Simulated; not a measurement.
# MgTb, HSE06: a self-consistent calculation at fixed positions

Program: an electronic-structure code (development build), plane waves with its own PAW datasets. The cell is a known structure type with other elements put in, at an estimated volume. It was generated, and needn't be a real material.

## Input

Lengths are in Å, energies in eV and positions fractional. Keys for the starting density, mixing and convergence are left out.

```yaml
crystal:
  lattice:
    - [3.78817, 0.0, 0.0]
    - [0.0, 3.78817, 0.0]
    - [0.0, 0.0, 3.78817]
  atoms:
    - { symbol: Mg, position: [0.0, 0.0, 0.0] }
    - { symbol: Tb, position: [0.5, 0.5, 0.5] }
kpoints:
  mp_grid: { grid: [3, 3, 3], shift: [0, 0, 0] }
magnetization:
  spin_polarized: false
scf:
  occupations: { method: fermi_dirac }
hamiltonian:
  pseudopotentials: { kind: paw }
  xc: hse06
basis:
  ecutwfc: 420
```

## Result

The hybrid ran on the mesh above. Its free energy and density were then corrected to a 5×5×5 mesh, by adding the change that a PBE run showed between the two meshes.

- Free energy: -11862.7898 eV per cell, -5931.3949 eV per atom (its zero depends on the PAW datasets)
- Valence electrons: 29
- Spin: not polarised

Electrons near each atom are the smooth valence density's integral over a sphere (radii in Å: Mg 1.40, Tb 1.40). The spheres may overlap, only waves up to 11 Å⁻¹ are summed, and the values aren't ionic charges.

| Atom | Electrons |
|---|---|
| Mg 1 | 9.00 |
| Tb 2 | 16.65 |

Long-wave Fourier components of the smooth valence density, as its integral over the cell times exp(-iG·r), in electrons:

| h k l | d, Å | Re | Im |
|---|---|---|---|
| 0 0 1 | 3.788 | -5.51 | 0.00 |
| 0 1 0 | 3.788 | -5.51 | 0.00 |
| 1 0 0 | 3.788 | -5.51 | 0.00 |
| 0 1 1 | 2.679 | 17.1 | 0.00 |
| 0 1 -1 | 2.679 | 17.1 | 0.00 |
| 1 0 1 | 2.679 | 17.1 | 0.00 |
| 1 0 -1 | 2.679 | 17.1 | 0.00 |
| 1 1 0 | 2.679 | 17.1 | 0.00 |
| 1 -1 0 | 2.679 | 17.1 | 0.00 |
| 1 1 1 | 2.187 | -2.63 | 0.00 |
| 1 1 -1 | 2.187 | -2.63 | 0.00 |
| 1 -1 1 | 2.187 | -2.63 | 0.00 |
| 1 -1 -1 | 2.187 | -2.63 | 0.00 |
| 0 0 2 | 1.894 | 12.7 | 0.00 |

A later search on this cell and these settings reached a lower state, so the state above isn't the ground state.
